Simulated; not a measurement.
# O3V, PBE: a self-consistent calculation at fixed positions

Program: an electronic-structure code (development build), plane waves with its own PAW datasets. The system is an isolated atom, molecule or cluster in a periodic box.

## Input

Lengths are in Å, energies in eV and positions fractional. Keys for the starting density, mixing and convergence are left out.

```yaml
crystal:
  lattice:
    - [10.302981, 0.0, 0.0]
    - [0.0, 9.816503, 0.0]
    - [0.0, 0.0, 10.5408]
  atoms:
    - { symbol: O, position: [0.392524342, 0.411976746, 0.61633168] }
    - { symbol: V, position: [0.447833862, 0.542011301, 0.53374234] }
    - { symbol: O, position: [0.461404523, 0.488617122, 0.38366832] }
    - { symbol: O, position: [0.607475658, 0.588023254, 0.589535685] }
kpoints:
  mp_grid: { grid: [1, 1, 1], shift: [0.0, 0.0, 0.0] }
magnetization:
  spin_polarized: false
scf:
  occupations: { method: fermi_dirac }
  lower_state_search: "off"
hamiltonian:
  pseudopotentials: { kind: paw }
  xc: pbe
basis:
  ecutwfc: 420
```

## Result

- Free energy: -4610.9539 eV per cell, -1152.7385 eV per atom (its zero depends on the PAW datasets)
- Energy extrapolated to zero smearing: -4610.8710 eV per cell
- Valence electrons: 31
- k-points at the start of the run: 1
- Spin: not polarised

Electrons near each atom are the smooth valence density's integral over a sphere (radii in Å: O 0.95, V 1.40). The spheres may overlap, only waves up to 11 Å⁻¹ are summed, and the values aren't ionic charges.

| Atom | Electrons |
|---|---|
| O 1 | 5.57 |
| V 2 | 14.03 |
| O 3 | 5.53 |
| O 4 | 5.41 |

Long-wave Fourier components of the smooth valence density, as its integral over the cell times exp(-iG·r), in electrons:

| h k l | d, Å | Re | Im |
|---|---|---|---|
| 0 0 1 | 10.541 | -25.6 | 5.70 |
| 1 0 0 | 10.303 | -26.5 | -5.09 |
| 0 1 0 | 9.816 | -27.6 | 2.45 |
| 1 0 1 | 7.368 | 22.3 | 0.16 |
| 1 0 -1 | 7.368 | 21.7 | 8.04 |
| 0 1 1 | 7.184 | 22.5 | -7.09 |
| 0 1 -1 | 7.184 | 23.4 | 1.64 |
| 1 1 0 | 7.107 | 20.6 | 2.56 |
| 1 -1 0 | 7.107 | 26.9 | 7.10 |
| 1 1 1 | 5.893 | -17.2 | -0.57 |
| 1 1 -1 | 5.893 | -17.8 | -2.35 |
| 1 -1 1 | 5.893 | -22.8 | -1.43 |
| 1 -1 -1 | 5.893 | -21.4 | -11.4 |
| 0 0 2 | 5.270 | 13.1 | -9.32 |

This state isn't known to be the ground state.
